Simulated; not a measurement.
# Bi4C10Ge2, RPBE: a self-consistent calculation at fixed positions

Program: an electronic-structure code (development build), plane waves with its own PAW datasets. The cell is a known structure type with other elements put in, at an estimated volume, with no exact symmetry. It was generated, and needn't be a real material.

## Input

Lengths are in Å, energies in eV and positions fractional. Keys for the starting density, mixing and convergence are left out.

```yaml
crystal:
  lattice:
    - [-0.04672051, 5.58878727, 0.07317793]
    - [7.94557651, -2.86102126, -0.14411863]
    - [0.07379557, -0.07161892, -5.2426543]
  atoms:
    - { symbol: Bi, position: [0.390782, 0.327284, 0.746193] }
    - { symbol: Bi, position: [0.604174, 0.66586, 0.251396] }
    - { symbol: Bi, position: [0.062407, 0.660399, 0.747244] }
    - { symbol: Bi, position: [0.938032, 0.3312, 0.254624] }
    - { symbol: C, position: [0.570941, 0.000851, 0.457917] }
    - { symbol: C, position: [0.425606, 0.999432, 0.973026] }
    - { symbol: C, position: [0.267333, 0.188689, 0.327021] }
    - { symbol: C, position: [0.734337, 0.809004, 0.824041] }
    - { symbol: C, position: [0.066958, 0.805325, 0.332066] }
    - { symbol: C, position: [0.946029, 0.199016, 0.827937] }
    - { symbol: Ge, position: [0.682398, 0.000573, 0.789136] }
    - { symbol: Ge, position: [0.306205, 0.992221, 0.294083] }
    - { symbol: C, position: [0.732579, 0.509314, 0.534191] }
    - { symbol: C, position: [0.269389, 0.501346, 0.034686] }
    - { symbol: C, position: [0.235663, 0.496004, 0.5174] }
    - { symbol: C, position: [0.774027, 0.511084, 0.027554] }
kpoints:
  mp_grid: { grid: [4, 3, 4], shift: [0.5, 0.0, 0.5] }
magnetization:
  spin_polarized: false
scf:
  occupations: { method: fermi_dirac }
  lower_state_search: "off"
hamiltonian:
  pseudopotentials: { kind: paw }
  xc: rpbe
basis:
  ecutwfc: 420
```

## Result

- Free energy: -60726.7619 eV per cell, -3795.4226 eV per atom (its zero depends on the PAW datasets)
- Energy extrapolated to zero smearing: -60726.5876 eV per cell
- Valence electrons: 128
- k-points at the start of the run: 24
- Spin: not polarised

Electrons near each atom are the smooth valence density's integral over a sphere (radii in Å: Bi 1.40, C 1.06, Ge 1.40). The spheres may overlap, only waves up to 11 Å⁻¹ are summed, and the values aren't ionic charges.

| Atom | Electrons |
|---|---|
| Bi 1 | 12.94 |
| Bi 2 | 13.01 |
| Bi 3 | 13.00 |
| Bi 4 | 12.95 |
| C 5 | 3.96 |
| C 6 | 3.85 |
| C 7 | 3.61 |
| C 8 | 3.61 |
| C 9 | 3.73 |
| C 10 | 3.57 |
| Ge 11 | 14.79 |
| Ge 12 | 15.19 |
| C 13 | 3.64 |
| C 14 | 3.58 |
| C 15 | 3.62 |
| C 16 | 3.58 |

Long-wave Fourier components of the smooth valence density, as its integral over the cell times exp(-iG·r), in electrons:

| h k l | d, Å | Re | Im |
|---|---|---|---|
| 0 1 0 | 7.919 | -2.76 | 0.35 |
| 1 -1 0 | 5.296 | -6.78 | 0.15 |
| 1 0 0 | 5.242 | -6.29 | -0.98 |
| 0 0 1 | 5.240 | -1.41 | -0.39 |
| 0 1 1 | 4.426 | 0.97 | -0.10 |
| 0 1 -1 | 4.316 | -0.81 | 0.23 |
| 0 2 0 | 3.960 | 10.5 | -0.56 |
| 1 -2 0 | 3.869 | -20.9 | 0.13 |
| 1 1 0 | 3.807 | -21.0 | -0.84 |
| 1 -1 -1 | 3.790 | 6.42 | 6.60 |
| 1 0 -1 | 3.735 | 6.53 | 6.55 |
| 1 0 1 | 3.677 | -6.80 | 6.06 |
| 1 -1 1 | 3.663 | -6.52 | 6.19 |
| 0 2 1 | 3.201 | 1.18 | -0.83 |

This state isn't known to be the ground state.
